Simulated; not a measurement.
# Au2Sb4La2, PBE: a self-consistent calculation at fixed positions

Program: an electronic-structure code (development build), plane waves with its own PAW datasets. The cell matches entry 1510213 of the Crystallography Open Database, at 0.992 times its volume per atom.

## Input

Lengths are in Å, energies in eV and positions fractional. Keys for the starting density, mixing and convergence are left out.

```yaml
crystal:
  lattice:
    - [4.423948, 0.0, 0.0]
    - [0.0, 4.423948, 0.0]
    - [0.0, 0.0, 10.403657]
  atoms:
    - { symbol: Au, position: [0.75, 0.25, 0.0] }
    - { symbol: Au, position: [0.25, 0.75, 0.0] }
    - { symbol: Sb, position: [0.25, 0.25, 0.1694] }
    - { symbol: Sb, position: [0.75, 0.75, 0.8306] }
    - { symbol: La, position: [0.25, 0.25, 0.75315] }
    - { symbol: La, position: [0.75, 0.75, 0.24685] }
    - { symbol: Sb, position: [0.75, 0.25, 0.5] }
    - { symbol: Sb, position: [0.25, 0.75, 0.5] }
kpoints:
  mp_grid: { grid: [4, 4, 2], shift: [0.5, 0.5, 0.0] }
magnetization:
  spin_polarized: false
scf:
  occupations: { method: fermi_dirac }
  lower_state_search: "off"
hamiltonian:
  pseudopotentials: { kind: paw }
  xc: pbe
basis:
  ecutwfc: 420
```

## Result

- Free energy: -64742.9022 eV per cell, -8092.8628 eV per atom (its zero depends on the PAW datasets)
- Energy extrapolated to zero smearing: -64742.8645 eV per cell
- Valence electrons: 120
- k-points at the start of the run: 6
- Spin: not polarised

Electrons near each atom are the smooth valence density's integral over a sphere (radii in Å: Au 1.40, Sb 1.40, La 1.40). The spheres may overlap, only waves up to 11 Å⁻¹ are summed, and the values aren't ionic charges.

| Atom | Electrons |
|---|---|
| Au 1 | 17.91 |
| Au 2 | 17.91 |
| Sb 3 | 13.24 |
| Sb 4 | 13.24 |
| La 5 | 8.24 |
| La 6 | 8.24 |
| Sb 7 | 13.07 |
| Sb 8 | 13.07 |

Long-wave Fourier components of the smooth valence density, as its integral over the cell times exp(-iG·r), in electrons:

| h k l | d, Å | Re | Im |
|---|---|---|---|
| 0 0 1 | 10.404 | 22.1 | 0.00 |
| 0 0 2 | 5.202 | 28.4 | 0.00 |
| 0 1 1 | 4.071 | -7.10 | 0.00 |
| 0 1 -1 | 4.071 | 7.10 | 0.00 |
| 1 0 1 | 4.071 | -7.10 | 0.00 |
| 1 0 -1 | 4.071 | 7.10 | 0.00 |
| 0 0 3 | 3.468 | -13.9 | 0.00 |
| 0 1 2 | 3.370 | -16.1 | 0.00 |
| 0 1 -2 | 3.370 | 16.1 | 0.00 |
| 1 0 2 | 3.370 | -16.1 | 0.00 |
| 1 0 -2 | 3.370 | 16.1 | 0.00 |
| 1 1 0 | 3.128 | 15.9 | 0.00 |
| 1 -1 0 | 3.128 | -15.9 | 0.00 |
| 1 1 1 | 2.996 | -3.07 | 0.00 |

This state isn't known to be the ground state.
